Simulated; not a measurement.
# La4In2Ge4, a composed functional: a self-consistent calculation at fixed positions

Program: an electronic-structure code (development build), plane waves with its own PAW datasets. The cell is a known structure type with other elements put in, at an estimated volume. It was generated, and needn't be a real material.

## Input

Lengths are in Å, energies in eV and positions fractional. Keys for the starting density, mixing and convergence are left out.

```yaml
crystal:
  lattice:
    - [7.504873, 0.0, 0.0]
    - [0.0, 7.504873, 0.0]
    - [0.0, 0.0, 4.302689]
  atoms:
    - { symbol: La, position: [0.17773, 0.67773, 0.5] }
    - { symbol: La, position: [0.32227, 0.17773, 0.5] }
    - { symbol: La, position: [0.82227, 0.32227, 0.5] }
    - { symbol: La, position: [0.67773, 0.82227, 0.5] }
    - { symbol: In, position: [0.0, 0.0, 0.0] }
    - { symbol: In, position: [0.5, 0.5, 0.0] }
    - { symbol: Ge, position: [0.37749, 0.87749, 0.0] }
    - { symbol: Ge, position: [0.12251, 0.37749, 0.0] }
    - { symbol: Ge, position: [0.62251, 0.12251, 0.0] }
    - { symbol: Ge, position: [0.87749, 0.62251, 0.0] }
kpoints:
  mp_grid: { grid: [1, 1, 3], shift: [0, 0, 0] }
magnetization:
  spin_polarized: false
scf:
  occupations: { method: fermi_dirac }
hamiltonian:
  pseudopotentials: { kind: paw }
  xc: { exchange: pbe, correlation: pbe, exx: { coeff: 0.144 } }
basis:
  ecutwfc: 420
```

## Result

The hybrid ran on the mesh above. Its free energy and density were then corrected to a 3×3×4 mesh, by adding the change that a PBE run showed between the two meshes.

- Free energy: -53397.1337 eV per cell, -5339.7134 eV per atom (its zero depends on the PAW datasets)
- Valence electrons: 126
- k-points at the start of the run: 2
- Spin: not polarised

Electrons near each atom are the smooth valence density's integral over a sphere (radii in Å: La 1.40, In 1.40, Ge 1.40). The spheres may overlap, only waves up to 11 Å⁻¹ are summed, and the values aren't ionic charges.

| Atom | Electrons |
|---|---|
| La 1 | 8.27 |
| La 2 | 8.27 |
| La 3 | 8.27 |
| La 4 | 8.27 |
| In 5 | 11.45 |
| In 6 | 11.45 |
| Ge 7 | 13.08 |
| Ge 8 | 13.08 |
| Ge 9 | 13.08 |
| Ge 10 | 13.08 |

Long-wave Fourier components of the smooth valence density, as its integral over the cell times exp(-iG·r), in electrons:

| h k l | d, Å | Re | Im |
|---|---|---|---|
| 1 1 0 | 5.307 | -9.85 | 0.00 |
| 1 -1 0 | 5.307 | -9.85 | 0.00 |
| 0 0 1 | 4.303 | 39.5 | 0.00 |
| 0 2 0 | 3.752 | 5.71 | 0.00 |
| 2 0 0 | 3.752 | 5.71 | 0.00 |
| 1 2 0 | 3.356 | 15.4 | 0.00 |
| 1 -2 0 | 3.356 | -15.4 | 0.00 |
| 2 1 0 | 3.356 | -15.4 | 0.00 |
| 2 -1 0 | 3.356 | 15.4 | 0.00 |
| 1 1 1 | 3.342 | -1.05 | 0.00 |
| 1 1 -1 | 3.342 | -1.05 | 0.00 |
| 1 -1 1 | 3.342 | -1.05 | 0.00 |
| 1 -1 -1 | 3.342 | -1.05 | 0.00 |
| 0 2 1 | 2.828 | 24.1 | 0.00 |

This state isn't known to be the ground state.
